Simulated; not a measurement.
# La2N2Te, a composed functional: a self-consistent calculation at fixed positions

Program: an electronic-structure code (development build), plane waves with its own PAW datasets. The cell is a known structure type with other elements put in, at an estimated volume. It was generated, and needn't be a real material.

## Input

Lengths are in Å, energies in eV and positions fractional. Keys for the starting density, mixing and convergence are left out.

```yaml
crystal:
  lattice:
    - [0.0, 4.135361, 0.0]
    - [4.135361, 0.0, 0.0]
    - [2.06768, 2.06768, -6.575555]
  atoms:
    - { symbol: La, position: [0.346, 0.346, 0.308] }
    - { symbol: La, position: [0.654, 0.654, 0.692] }
    - { symbol: "N", position: [0.75, 0.25, 0.5] }
    - { symbol: "N", position: [0.25, 0.75, 0.5] }
    - { symbol: Te, position: [0.0, 0.0, 0.0] }
kpoints:
  mp_grid: { grid: [3, 3, 2], shift: [0, 0, 0] }
magnetization:
  spin_polarized: false
scf:
  occupations: { method: fermi_dirac }
hamiltonian:
  pseudopotentials: { kind: paw }
  xc:
    exchange: pbe
    correlation: pbe
    exx: { coeff: 0.279, omega: 0.282 }
basis:
  ecutwfc: 420
```

## Result

The hybrid ran on the mesh above. Its free energy and density were then corrected to a 5×5×3 mesh, by adding the change that a PBE run showed between the two meshes.

- Free energy: -20267.1023 eV per cell, -4053.4205 eV per atom (its zero depends on the PAW datasets)
- Valence electrons: 48
- k-points at the start of the run: 8
- Spin: not polarised

Electrons near each atom are the smooth valence density's integral over a sphere (radii in Å: La 1.40, N 1.02, Te 1.40). The spheres may overlap, only waves up to 11 Å⁻¹ are summed, and the values aren't ionic charges.

| Atom | Electrons |
|---|---|
| La 1 | 8.28 |
| La 2 | 8.28 |
| N 3 | 4.72 |
| N 4 | 4.72 |
| Te 5 | 14.14 |

Long-wave Fourier components of the smooth valence density, as its integral over the cell times exp(-iG·r), in electrons:

| h k l | d, Å | Re | Im |
|---|---|---|---|
| 0 0 1 | 6.576 | -1.56 | 0.00 |
| 0 1 0 | 3.945 | 4.96 | 0.00 |
| 0 1 1 | 3.945 | 4.96 | 0.00 |
| 1 0 0 | 3.945 | 4.96 | 0.00 |
| 1 0 1 | 3.945 | 4.96 | 0.00 |
| 0 0 2 | 3.288 | 10.6 | 0.00 |
| 0 1 2 | 3.008 | 17.3 | 0.00 |
| 0 1 -1 | 3.008 | 17.3 | 0.00 |
| 1 0 2 | 3.008 | 17.3 | 0.00 |
| 1 0 -1 | 3.008 | 17.3 | 0.00 |
| 1 1 1 | 2.924 | 10.0 | 0.00 |
| 1 -1 0 | 2.924 | 10.0 | 0.00 |
| 1 -1 1 | 2.672 | 12.3 | 0.00 |
| 1 -1 -1 | 2.672 | 12.3 | 0.00 |

This state isn't known to be the ground state.
